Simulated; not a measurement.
# Sc3Au4CaSi4, PBE: a self-consistent calculation at fixed positions

Program: an electronic-structure code (development build), plane waves with its own PAW datasets. The cell is a crystal's, with a point defect. It was generated, and needn't be a real material.

## Input

Lengths are in Å, energies in eV and positions fractional. Keys for the starting density, mixing and convergence are left out.

```yaml
crystal:
  lattice:
    - [6.320591, 3.640732, 0.001318]
    - [-2.093521, 3.617622, 0.008221]
    - [4.201481, 0.023669, 6.761658]
  atoms:
    - { symbol: Sc, position: [0.235738, 0.748229, 0.526161] }
    - { symbol: Sc, position: [0.7486, 0.233314, 0.486128] }
    - { symbol: Au, position: [0.215769, 0.069617, 0.201488] }
    - { symbol: Au, position: [0.689571, 0.622905, 0.249207] }
    - { symbol: Au, position: [0.492097, 0.921042, 0.745897] }
    - { symbol: Au, position: [0.954378, 0.391024, 0.779665] }
    - { symbol: Sc, position: [0.993303, 0.000782, 0.99471] }
    - { symbol: Ca, position: [0.502026, 0.491142, 0.977437] }
    - { symbol: Si, position: [0.037294, 0.653598, 0.273613] }
    - { symbol: Si, position: [0.500783, 0.150249, 0.311863] }
    - { symbol: Si, position: [0.311627, 0.340795, 0.685738] }
    - { symbol: Si, position: [0.827924, 0.833522, 0.710629] }
kpoints:
  mp_grid: { grid: [3, 5, 3], shift: [0.5, 0.0, 0.0] }
magnetization:
  spin_polarized: false
scf:
  occupations: { method: fermi_dirac, width: 0.0337 }
  lower_state_search: "off"
hamiltonian:
  pseudopotentials: { kind: paw }
  xc: pbe
basis:
  ecutwfc: 420
```

## Result

- Free energy: -63371.3300 eV per cell, -5280.9442 eV per atom (its zero depends on the PAW datasets)
- Energy extrapolated to zero smearing: -63371.3221 eV per cell
- Valence electrons: 135
- k-points at the start of the run: 23
- Spin: not polarised

Electrons near each atom are the smooth valence density's integral over a sphere (radii in Å: Sc 1.40, Au 1.40, Ca 1.40, Si 1.40). The spheres may overlap, only waves up to 11 Å⁻¹ are summed, and the values aren't ionic charges.

| Atom | Electrons |
|---|---|
| Sc 1 | 9.80 |
| Sc 2 | 9.69 |
| Au 3 | 18.21 |
| Au 4 | 18.13 |
| Au 5 | 18.18 |
| Au 6 | 18.27 |
| Sc 7 | 9.58 |
| Ca 8 | 8.76 |
| Si 9 | 3.73 |
| Si 10 | 3.69 |
| Si 11 | 3.76 |
| Si 12 | 3.79 |

Long-wave Fourier components of the smooth valence density, as its integral over the cell times exp(-iG·r), in electrons:

| h k l | d, Å | Re | Im |
|---|---|---|---|
| 0 0 1 | 6.765 | 3.41 | 2.67 |
| 1 0 1 | 6.422 | 3.28 | -1.69 |
| 1 0 0 | 6.420 | -1.46 | 2.84 |
| 0 1 0 | 3.998 | 5.72 | 1.41 |
| 0 1 -1 | 3.989 | -2.90 | -2.21 |
| 1 0 2 | 3.837 | -8.26 | -2.33 |
| 1 0 -1 | 3.835 | 6.21 | -3.70 |
| 2 0 1 | 3.647 | -0.25 | 42.6 |
| 1 -1 1 | 3.630 | -1.02 | -40.8 |
| 1 1 0 | 3.623 | -2.38 | -35.9 |
| 0 0 2 | 3.382 | -26.5 | -2.64 |
| 2 0 2 | 3.211 | -9.44 | 18.6 |
| 2 0 0 | 3.210 | 2.71 | -5.26 |
| 1 -1 0 | 3.203 | -3.59 | -6.39 |

This state isn't known to be the ground state.
